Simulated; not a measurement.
# GeCu2Se4Cd, a composed functional: a self-consistent calculation at fixed positions

Program: an electronic-structure code (development build), plane waves with its own PAW datasets. The cell matches entry 1531472 of the Crystallography Open Database, at 1.018 times its volume per atom.

## Input

Lengths are in Å, energies in eV and positions fractional. Keys for the starting density, mixing and convergence are left out.

```yaml
crystal:
  lattice:
    - [0.0, 5.782164, 0.0]
    - [5.782164, 0.0, 0.0]
    - [2.891082, 2.891082, -5.559305]
  atoms:
    - { symbol: Ge, position: [0.5, 0.5, 0.0] }
    - { symbol: Cu, position: [0.25, 0.75, 0.5] }
    - { symbol: Cu, position: [0.75, 0.25, 0.5] }
    - { symbol: Se, position: [0.4042, 0.4042, 0.7326] }
    - { symbol: Se, position: [0.5958, 0.1368, 0.2674] }
    - { symbol: Se, position: [0.8632, 0.8632, 0.7326] }
    - { symbol: Se, position: [0.1368, 0.5958, 0.2674] }
    - { symbol: Cd, position: [0.0, 0.0, 0.0] }
kpoints:
  mp_grid: { grid: [4, 4, 3], shift: [0.0, 0.0, 0.0] }
magnetization:
  spin_polarized: false
scf:
  occupations: { method: fermi_dirac }
  lower_state_search: "off"
hamiltonian:
  pseudopotentials: { kind: paw }
  xc: { exchange: { rpw86: 0.36, rpbe: 0.64 }, correlation: pbe }
basis:
  ecutwfc: 420
```

## Result

- Free energy: -47806.7524 eV per cell, -5975.8441 eV per atom (its zero depends on the PAW datasets)
- Energy extrapolated to zero smearing: -47806.7436 eV per cell
- Valence electrons: 136
- k-points at the start of the run: 17
- Spin: not polarised

Electrons near each atom are the smooth valence density's integral over a sphere (radii in Å: Ge 1.40, Cu 1.40, Se 1.40, Cd 1.40). The spheres may overlap, only waves up to 11 Å⁻¹ are summed, and the values aren't ionic charges.

| Atom | Electrons |
|---|---|
| Ge 1 | 13.04 |
| Cu 2 | 18.56 |
| Cu 3 | 18.56 |
| Se 4 | 15.14 |
| Se 5 | 15.14 |
| Se 6 | 15.14 |
| Se 7 | 15.14 |
| Cd 8 | 18.70 |

Long-wave Fourier components of the smooth valence density, as its integral over the cell times exp(-iG·r), in electrons:

| h k l | d, Å | Re | Im |
|---|---|---|---|
| 0 0 1 | 5.559 | -11.3 | 0.00 |
| 0 1 0 | 5.130 | 0.45 | 0.00 |
| 0 1 1 | 5.130 | 0.45 | 0.00 |
| 1 0 0 | 5.130 | 0.45 | 0.00 |
| 1 0 1 | 5.130 | 0.45 | 0.00 |
| 1 1 1 | 4.089 | -4.94 | 0.00 |
| 1 -1 0 | 4.089 | -4.94 | 0.00 |
| 1 1 0 | 3.294 | 54.5 | 45.1 |
| 1 1 2 | 3.294 | 54.5 | -45.1 |
| 1 -1 1 | 3.294 | 54.5 | 45.1 |
| 1 -1 -1 | 3.294 | 54.5 | -45.1 |
| 0 1 2 | 3.120 | 8.73 | 0.00 |
| 0 1 -1 | 3.120 | 8.73 | 0.00 |
| 1 0 2 | 3.120 | 8.73 | 0.00 |

This state isn't known to be the ground state.
